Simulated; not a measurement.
# Cu2Bi4S8, PBE: a self-consistent calculation at fixed positions

Program: an electronic-structure code (development build), plane waves with its own PAW datasets. The cell is a slab in vacuum. It was generated, and needn't be a real material.

## Input

Lengths are in Å, energies in eV and positions fractional. Keys for the starting density, mixing and convergence are left out.

```yaml
crystal:
  lattice:
    - [7.518466, 0.0, 0.0]
    - [3.898532, 6.425816, 0.0]
    - [0.0, 0.0, 22.31984835]
  atoms:
    - { symbol: Cu, position: [0.319042, 0.263545, 0.50050454] }
    - { symbol: Cu, position: [0.974261, 0.964643, 0.42403328] }
    - { symbol: Bi, position: [0.81581, 0.800757, 0.60279512] }
    - { symbol: Bi, position: [0.275918, 0.791734, 0.6145653] }
    - { symbol: Bi, position: [0.595051, 0.631475, 0.47729225] }
    - { symbol: Bi, position: [0.728293, 0.312302, 0.61917304] }
    - { symbol: S, position: [0.452738, 0.48382, 0.54623648] }
    - { symbol: S, position: [0.318061, 0.777146, 0.39573485] }
    - { symbol: S, position: [0.293163, 0.294201, 0.38089257] }
    - { symbol: S, position: [0.796294, 0.284075, 0.39641588] }
    - { symbol: S, position: [0.934896, 0.444805, 0.54697149] }
    - { symbol: S, position: [0.804023, 0.752797, 0.38082696] }
    - { symbol: S, position: [0.439425, 0.936424, 0.54203237] }
    - { symbol: S, position: [0.94733, 0.980726, 0.53619462] }
kpoints:
  mp_grid: { grid: [3, 3, 1], shift: [0.5, 0.5, 0.0] }
magnetization:
  spin_polarized: false
scf:
  occupations: { method: fermi_dirac }
  lower_state_search: "off"
hamiltonian:
  pseudopotentials: { kind: paw }
  xc: pbe
efield:
  axis: 3
  dipole_correction: true
basis:
  ecutwfc: 420
```

## Result

- Free energy: -70045.5539 eV per cell, -5003.2539 eV per atom (its zero depends on the PAW datasets)
- Energy extrapolated to zero smearing: -70045.3029 eV per cell
- Valence electrons: 146
- k-points at the start of the run: 5
- Spin: not polarised

Electrons near each atom are the smooth valence density's integral over a sphere (radii in Å: Cu 1.40, Bi 1.40, S 1.32). The spheres may overlap, only waves up to 11 Å⁻¹ are summed, and the values aren't ionic charges.

| Atom | Electrons |
|---|---|
| Cu 1 | 18.17 |
| Cu 2 | 18.50 |
| Bi 3 | 12.77 |
| Bi 4 | 12.82 |
| Bi 5 | 12.93 |
| Bi 6 | 12.83 |
| S 7 | 5.55 |
| S 8 | 5.11 |
| S 9 | 4.77 |
| S 10 | 5.08 |
| S 11 | 5.24 |
| S 12 | 4.84 |
| S 13 | 5.45 |
| S 14 | 5.29 |

Long-wave Fourier components of the smooth valence density, as its integral over the cell times exp(-iG·r), in electrons:

| h k l | d, Å | Re | Im |
|---|---|---|---|
| 0 0 1 | 22.320 | -125 | 8.85 |
| 0 0 2 | 11.160 | 72.7 | -12.0 |
| 0 0 3 | 7.440 | -16.0 | 7.68 |
| 1 1 0 | 6.551 | 18.7 | -0.81 |
| 1 0 0 | 6.428 | 0.47 | 5.95 |
| 0 1 0 | 6.426 | 7.93 | 8.62 |
| 1 1 1 | 6.285 | -10.7 | 4.40 |
| 1 1 -1 | 6.285 | -15.5 | -2.82 |
| 1 0 1 | 6.177 | -3.64 | -8.84 |
| 1 0 -1 | 6.177 | 6.04 | 3.24 |
| 0 1 1 | 6.175 | -10.4 | -10.5 |
| 0 1 -1 | 6.175 | -2.39 | -0.52 |
| 1 1 2 | 5.649 | -4.13 | -2.41 |
| 1 1 -2 | 5.649 | 1.91 | 0.61 |

This state isn't known to be the ground state.
